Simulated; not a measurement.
# In2Bi2, PBE: a self-consistent calculation at fixed positions

Program: an electronic-structure code (development build), plane waves with its own PAW datasets. The cell matches entry 1527695 of the Crystallography Open Database, at 1.004 times its volume per atom.

## Input

Lengths are in Å, energies in eV and positions fractional. Keys for the starting density, mixing and convergence are left out.

```yaml
crystal:
  lattice:
    - [4.96558, 0.0, 0.0]
    - [0.0, 4.96558, 0.0]
    - [0.0, 0.0, 4.846119]
  atoms:
    - { symbol: In, position: [0.0, 0.0, 0.0] }
    - { symbol: In, position: [0.5, 0.5, 0.0] }
    - { symbol: Bi, position: [0.0, 0.5, 0.3918] }
    - { symbol: Bi, position: [0.5, 0.0, 0.6082] }
kpoints:
  mp_grid: { grid: [4, 4, 4], shift: [0.0, 0.0, 0.0] }
magnetization:
  spin_polarized: false
scf:
  occupations: { method: fermi_dirac }
  lower_state_search: "off"
hamiltonian:
  pseudopotentials: { kind: paw }
  xc: pbe
basis:
  ecutwfc: 420
```

## Result

- Free energy: -35988.8365 eV per cell, -8997.2091 eV per atom (its zero depends on the PAW datasets)
- Energy extrapolated to zero smearing: -35988.8064 eV per cell
- Valence electrons: 56
- k-points at the start of the run: 18
- Spin: not polarised

Electrons near each atom are the smooth valence density's integral over a sphere (radii in Å: In 1.40, Bi 1.40). The spheres may overlap, only waves up to 11 Å⁻¹ are summed, and the values aren't ionic charges.

| Atom | Electrons |
|---|---|
| In 1 | 11.38 |
| In 2 | 11.38 |
| Bi 3 | 12.80 |
| Bi 4 | 12.80 |

Long-wave Fourier components of the smooth valence density, as its integral over the cell times exp(-iG·r), in electrons:

| h k l | d, Å | Re | Im |
|---|---|---|---|
| 0 0 1 | 4.846 | 2.76 | 0.00 |
| 1 1 0 | 3.511 | -1.30 | 0.00 |
| 1 -1 0 | 3.511 | -1.30 | 0.00 |
| 0 1 1 | 3.468 | 0.00 | 11.4 |
| 0 1 -1 | 3.468 | 0.00 | -11.4 |
| 1 0 1 | 3.468 | 0.00 | -11.4 |
| 1 0 -1 | 3.468 | 0.00 | 11.4 |
| 1 1 1 | 2.843 | 25.8 | 0.00 |
| 1 1 -1 | 2.843 | 25.8 | 0.00 |
| 1 -1 1 | 2.843 | 25.8 | 0.00 |
| 1 -1 -1 | 2.843 | 25.8 | 0.00 |
| 0 2 0 | 2.483 | 24.9 | 0.00 |
| 2 0 0 | 2.483 | 24.9 | 0.00 |
| 0 0 2 | 2.423 | 14.6 | 0.00 |

This state isn't known to be the ground state.
